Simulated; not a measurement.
# MnRu, r2SCAN: a self-consistent calculation at fixed positions

Program: an electronic-structure code (development build), plane waves with its own PAW datasets. The cell is a known structure type with other elements put in, then strained and with its atoms displaced. It was generated, and needn't be a real material.

## Input

Lengths are in Å, energies in eV and positions fractional. Keys for the starting density, mixing and convergence are left out.

```yaml
crystal:
  lattice:
    - [2.893339, 0.022498, -0.054513]
    - [0.022498, 2.951393, 0.024363]
    - [-0.054513, 0.024363, 3.126622]
  atoms:
    - { symbol: Mn, position: [0.403001, 0.464456, 0.582836] }
    - { symbol: Ru, position: [0.914201, 0.929577, 0.98716] }
kpoints:
  mp_grid: { grid: [6, 6, 6], shift: [0.0, 0.0, 0.0] }
magnetization:
  spin_polarized: false
scf:
  occupations: { method: tetrahedron }
  lower_state_search: "off"
hamiltonian:
  pseudopotentials: { kind: paw }
  xc: r2scan
basis:
  ecutwfc: 500
```

## Result

- Free energy: -9793.3260 eV per cell, -4896.6630 eV per atom (its zero depends on the PAW datasets)
- Valence electrons: 31
- k-points at the start of the run: 112
- Spin: not polarised

Electrons near each atom are the smooth valence density's integral over a sphere (radii in Å: Mn 1.40, Ru 1.40). The spheres may overlap, only waves up to 11 Å⁻¹ are summed, and the values aren't ionic charges.

| Atom | Electrons |
|---|---|
| Mn 1 | 14.97 |
| Ru 2 | 15.35 |

Long-wave Fourier components of the smooth valence density, as its integral over the cell times exp(-iG·r), in electrons:

| h k l | d, Å | Re | Im |
|---|---|---|---|
| 0 0 1 | 3.125 | 0.71 | 6.18 |
| 0 1 0 | 2.951 | -1.48 | 1.81 |
| 1 0 0 | 2.892 | -0.34 | -1.05 |
| 0 1 1 | 2.163 | 13.3 | 0.88 |
| 1 0 -1 | 2.162 | 9.22 | 10.1 |
| 0 1 -1 | 2.128 | 11.7 | 7.59 |
| 1 0 1 | 2.085 | 12.7 | 4.23 |
| 1 1 0 | 2.082 | 8.61 | 10.8 |
| 1 -1 0 | 2.049 | 13.0 | 3.44 |
| 1 1 -1 | 1.744 | 1.37 | -2.74 |
| 1 -1 -1 | 1.744 | 0.50 | -4.94 |
| 1 1 1 | 1.721 | -3.86 | 1.84 |
| 1 -1 1 | 1.685 | -1.99 | 1.54 |
| 0 0 2 | 1.562 | 6.11 | -4.17 |

This state isn't known to be the ground state.
